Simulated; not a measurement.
# V2F6, r2SCANh: a self-consistent calculation at fixed positions

Program: an electronic-structure code (development build), plane waves with its own PAW datasets. The cell is a known structure type with other elements put in, at an estimated volume. It was generated, and needn't be a real material.

## Input

Lengths are in Å, energies in eV and positions fractional. Keys for the starting density, mixing and convergence are left out.

```yaml
crystal:
  lattice:
    - [2.487114, 4.307806, 0.0]
    - [-2.487114, 4.307806, 0.0]
    - [0.0, -2.871871, 4.394066]
  atoms:
    - { symbol: V, position: [0.0, 0.0, 0.0] }
    - { symbol: V, position: [0.5, 0.5, 0.5] }
    - { symbol: F, position: [0.8653, 0.6347, 0.75] }
    - { symbol: F, position: [0.25, 0.8653, 0.75] }
    - { symbol: F, position: [0.6347, 0.25, 0.75] }
    - { symbol: F, position: [0.1347, 0.3653, 0.25] }
    - { symbol: F, position: [0.75, 0.1347, 0.25] }
    - { symbol: F, position: [0.3653, 0.75, 0.25] }
kpoints:
  mp_grid: { grid: [3, 3, 3], shift: [0, 0, 0] }
magnetization:
  spin_polarized: false
scf:
  occupations: { method: fermi_dirac }
hamiltonian:
  pseudopotentials: { kind: paw }
  xc: r2scanh
basis:
  ecutwfc: 500
```

## Result

The hybrid ran on the mesh above. Its free energy and density were then corrected to a 5×5×4 mesh, by adding the change that an r2SCAN run showed between the two meshes.

- Free energy: -10695.6127 eV per cell, -1336.9516 eV per atom (its zero depends on the PAW datasets)
- Valence electrons: 68
- k-points at the start of the run: 6
- Spin: not polarised

Electrons near each atom are the smooth valence density's integral over a sphere (radii in Å: V 1.40, F 0.96). The spheres may overlap, only waves up to 11 Å⁻¹ are summed, and the values aren't ionic charges.

| Atom | Electrons |
|---|---|
| V 1 | 13.29 |
| V 2 | 13.29 |
| F 3 | 6.81 |
| F 4 | 6.81 |
| F 5 | 6.81 |
| F 6 | 6.81 |
| F 7 | 6.81 |
| F 8 | 6.81 |

Long-wave Fourier components of the smooth valence density, as its integral over the cell times exp(-iG·r), in electrons:

| h k l | d, Å | Re | Im |
|---|---|---|---|
| 0 1 -1 | 3.606 | 24.1 | 0.00 |
| 1 0 -1 | 3.606 | 24.1 | 0.00 |
| 1 1 0 | 3.606 | 24.1 | 0.00 |
| 1 1 -2 | 2.618 | 9.67 | 0.00 |
| 0 1 1 | 2.618 | 9.67 | 0.00 |
| 1 0 1 | 2.618 | 9.67 | 0.00 |
| 1 2 -1 | 2.487 | 0.92 | 0.00 |
| 2 1 -1 | 2.487 | 0.92 | 0.00 |
| 1 -1 0 | 2.487 | 0.92 | 0.00 |
| 0 0 2 | 2.197 | -13.9 | 0.00 |
| 1 2 -2 | 2.164 | -20.1 | 0.00 |
| 2 1 -2 | 2.164 | 20.1 | 0.00 |
| 1 2 0 | 2.164 | 20.1 | 0.00 |
| 1 -1 1 | 2.164 | 20.1 | 0.00 |

This state isn't known to be the ground state.
